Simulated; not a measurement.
# Ga2Fe2O6, PBE: a self-consistent calculation at fixed positions

Program: an electronic-structure code (development build), plane waves with its own PAW datasets. The cell is a known structure type with other elements put in, at an estimated volume. It was generated, and needn't be a real material.

## Input

Lengths are in Å, energies in eV and positions fractional. Keys for the starting density, mixing and convergence are left out.

```yaml
crystal:
  lattice:
    - [3.13711, 0.0, 0.0]
    - [-1.568555, 2.71682, 0.0]
    - [0.0, 0.0, 11.480107]
  atoms:
    - { symbol: Ga, position: [0.0, 0.0, 0.0] }
    - { symbol: Ga, position: [0.0, 0.0, 0.5] }
    - { symbol: Fe, position: [0.66667, 0.33333, 0.25] }
    - { symbol: Fe, position: [0.33333, 0.66667, 0.75] }
    - { symbol: O, position: [0.66667, 0.33333, 0.085] }
    - { symbol: O, position: [0.33333, 0.66667, 0.585] }
    - { symbol: O, position: [0.66667, 0.33333, 0.415] }
    - { symbol: O, position: [0.33333, 0.66667, 0.915] }
    - { symbol: O, position: [0.0, 0.0, 0.25] }
    - { symbol: O, position: [0.0, 0.0, 0.75] }
kpoints:
  mp_grid: { grid: [7, 7, 2], shift: [0.0, 0.0, 0.0] }
magnetization:
  spin_polarized: false
scf:
  occupations: { method: cold, width: 0.039 }
  lower_state_search: "off"
hamiltonian:
  pseudopotentials: { kind: paw }
  xc: pbe
basis:
  ecutwfc: 420
```

## Result

- Free energy: -19930.1009 eV per cell, -1993.0101 eV per atom (its zero depends on the PAW datasets)
- Energy extrapolated to zero smearing: -19930.0998 eV per cell
- Valence electrons: 94
- k-points at the start of the run: 16
- Spin: not polarised

Electrons near each atom are the smooth valence density's integral over a sphere (radii in Å: Ga 1.40, Fe 1.40, O 0.95). The spheres may overlap, only waves up to 11 Å⁻¹ are summed, and the values aren't ionic charges.

| Atom | Electrons |
|---|---|
| Ga 1 | 12.50 |
| Ga 2 | 12.50 |
| Fe 3 | 17.24 |
| Fe 4 | 17.24 |
| O 5 | 5.75 |
| O 6 | 5.75 |
| O 7 | 5.75 |
| O 8 | 5.75 |
| O 9 | 5.79 |
| O 10 | 5.79 |

Long-wave Fourier components of the smooth valence density, as its integral over the cell times exp(-iG·r), in electrons:

| h k l | d, Å | Re | Im |
|---|---|---|---|
| 0 0 2 | 5.740 | -6.05 | 0.00 |
| 0 0 4 | 2.870 | 38.8 | 0.00 |
| 0 1 0 | 2.717 | 6.30 | 0.00 |
| 1 0 0 | 2.717 | 6.30 | 0.00 |
| 1 -1 0 | 2.717 | 6.30 | 0.00 |
| 0 1 1 | 2.644 | -25.5 | 0.00 |
| 0 1 -1 | 2.644 | 25.5 | 0.00 |
| 1 0 1 | 2.644 | 25.5 | 0.00 |
| 1 0 -1 | 2.644 | -25.5 | 0.00 |
| 1 -1 1 | 2.644 | -25.5 | 0.00 |
| 1 -1 -1 | 2.644 | 25.5 | 0.00 |
| 0 1 2 | 2.456 | 14.7 | 0.00 |
| 0 1 -2 | 2.456 | 14.7 | 0.00 |
| 1 0 2 | 2.456 | 14.7 | 0.00 |

This state isn't known to be the ground state.
